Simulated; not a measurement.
# SOCNH5, a composed functional: a self-consistent calculation at fixed positions

Program: an electronic-structure code (development build), plane waves with its own PAW datasets. The system is an isolated atom, molecule or cluster in a periodic box.

## Input

Lengths are in Å, energies in eV and positions fractional. Keys for the starting density, mixing and convergence are left out.

```yaml
crystal:
  lattice:
    - [10.071138, 0.0, 0.0]
    - [0.0, 10.874281, 0.0]
    - [0.0, 0.0, 11.399677]
  atoms:
    - { symbol: S, position: [0.610338226, 0.639117521, 0.49924896] }
    - { symbol: O, position: [0.585853419, 0.593848185, 0.638904084] }
    - { symbol: C, position: [0.482776727, 0.541253773, 0.43401694] }
    - { symbol: "N", position: [0.518195537, 0.408028254, 0.447223654] }
    - { symbol: H, position: [0.492967848, 0.595755197, 0.655750129] }
    - { symbol: H, position: [0.472980258, 0.559200981, 0.344249871] }
    - { symbol: H, position: [0.389661774, 0.556135756, 0.478020849] }
    - { symbol: H, position: [0.565941591, 0.387565154, 0.371969533] }
    - { symbol: H, position: [0.434473368, 0.360882479, 0.457077499] }
kpoints:
  mp_grid: { grid: [1, 1, 1], shift: [0, 0, 0] }
magnetization:
  spin_polarized: false
scf:
  occupations: { method: fermi_dirac, width: 0.0286 }
hamiltonian:
  pseudopotentials: { kind: paw }
  xc:
    exchange: pbe
    correlation: pbe
    exx: [{ coeff: 0.359, omega: 0.686 }, { coeff: 0.037 }]
basis:
  ecutwfc: 420
```

## Result

- Free energy: -2182.8673 eV per cell, -242.5408 eV per atom (its zero depends on the PAW datasets)
- Valence electrons: 26
- k-points at the start of the run: 1
- Spin: not polarised

Electrons near each atom are the smooth valence density's integral over a sphere (radii in Å: S 1.32, O 0.95, C 1.06, N 1.02, H 0.66). The spheres may overlap, only waves up to 11 Å⁻¹ are summed, and the values aren't ionic charges.

| Atom | Electrons |
|---|---|
| S 1 | 5.82 |
| O 2 | 5.91 |
| C 3 | 4.61 |
| N 4 | 5.48 |
| H 5 | 1.09 |
| H 6 | 0.94 |
| H 7 | 0.91 |
| H 8 | 0.99 |
| H 9 | 1.01 |

Long-wave Fourier components of the smooth valence density, as its integral over the cell times exp(-iG·r), in electrons:

| h k l | d, Å | Re | Im |
|---|---|---|---|
| 0 0 1 | 11.400 | -21.2 | 0.40 |
| 0 1 0 | 10.874 | -20.1 | 5.77 |
| 1 0 0 | 10.071 | -22.2 | 6.18 |
| 0 1 1 | 7.869 | 12.7 | -4.36 |
| 0 1 -1 | 7.869 | 19.8 | -4.09 |
| 1 0 1 | 7.548 | 15.7 | -4.73 |
| 1 0 -1 | 7.548 | 20.5 | -4.89 |
| 1 1 0 | 7.389 | 13.8 | -8.22 |
| 1 -1 0 | 7.389 | 20.9 | -0.11 |
| 1 1 1 | 6.200 | -6.09 | 4.13 |
| 1 1 -1 | 6.200 | -16.2 | 7.67 |
| 1 -1 1 | 6.200 | -18.0 | 1.59 |
| 1 -1 -1 | 6.200 | -15.8 | -0.95 |
| 0 0 2 | 5.700 | 10.7 | 1.43 |

This state isn't known to be the ground state.
